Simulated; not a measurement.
# MgSeCo2CrGa, r2SCAN +U: a self-consistent calculation at fixed positions

Program: an electronic-structure code (development build), plane waves with its own PAW datasets. The cell is a stack of two films. It was generated, and needn't be a real material.

## Input

Lengths are in Å, energies in eV and positions fractional. Keys for the starting density, mixing and convergence are left out.

```yaml
crystal:
  lattice:
    - [4.04274, -0.000686, -0.029948]
    - [2.020776, 3.519603, -0.017004]
    - [-0.053077, -0.004154, 7.086857]
  atoms:
    - { symbol: Mg, position: [0.097902, 0.147409, 0.316406] }
    - { symbol: Se, position: [0.450064, 0.483052, 0.109042] }
    - { symbol: Co, position: [0.668781, 0.70651, 0.920023], spin: 3.0 }
    - { symbol: Co, position: [0.977645, 0.056329, 0.666429], spin: 3.0 }
    - { symbol: Cr, position: [0.341011, 0.383654, 0.788767], spin: 3.0 }
    - { symbol: Ga, position: [0.666664, 0.722979, 0.535421] }
kpoints:
  mp_grid: { grid: [5, 5, 3], shift: [0.0, 0.5, 0.0] }
magnetization:
  spin_polarized: true
scf:
  occupations: { method: gaussian, width: 0.0128 }
hamiltonian:
  pseudopotentials: { kind: paw }
  xc: r2scan
  hubbard:
    projectors: all-electron-ortho-atomic
    sites:
      - { species: Co, l: d, u_eff: 2.75 }
      - { species: Cr, l: d, u_eff: 3.59 }
basis:
  ecutwfc: 500
```

## Result

- Free energy: -24835.8831 eV per cell, -4139.3138 eV per atom (its zero depends on the PAW datasets)
- Energy extrapolated to zero smearing: -24835.8831 eV per cell
- Valence electrons: 87
- k-points at the start of the run: 38
- Spin: collinear
- Total spin moment of the cell: about -0.5 μB

Electrons near each atom are the smooth valence density's integral over a sphere (radii in Å: Mg 1.40, Se 1.40, Co 1.39, Cr 1.40, Ga 1.40). The spheres may overlap, only waves up to 11 Å⁻¹ are summed, and the values aren't ionic charges. The spin moments are the program's own, from other spheres that don't overlap.

| Atom | Electrons | Spin moment, μB |
|---|---|---|
| Mg 1 | 8.99 | 0.00 |
| Se 2 | 15.55 | 0.03 |
| Co 3 | 16.85 | 1.66 |
| Co 4 | 16.66 | 1.85 |
| Cr 5 | 13.55 | -3.60 |
| Ga 6 | 12.28 | 0.01 |

Long-wave Fourier components of the smooth valence density, as its integral over the cell times exp(-iG·r), in electrons:

| h k l | d, Å | Re | Im |
|---|---|---|---|
| 0 0 1 | 7.086 | 5.07 | 18.9 |
| 0 0 2 | 3.543 | -2.36 | -5.83 |
| 0 1 0 | 3.520 | -7.73 | 3.90 |
| 1 0 0 | 3.506 | -9.00 | 5.55 |
| 1 1 0 | 3.505 | 5.59 | -11.2 |
| 1 1 -1 | 3.159 | 5.20 | 11.4 |
| 1 0 -1 | 3.158 | -12.5 | -5.22 |
| 0 1 -1 | 3.154 | -15.9 | -0.56 |
| 0 1 1 | 3.151 | -23.6 | 8.56 |
| 1 0 1 | 3.127 | -26.1 | 1.39 |
| 1 1 1 | 3.125 | -4.66 | 4.70 |
| 1 1 -2 | 2.509 | -20.0 | 12.8 |
| 1 0 -2 | 2.508 | -12.8 | 20.8 |
| 0 1 -2 | 2.499 | -3.42 | 25.0 |

This state isn't known to be the ground state.
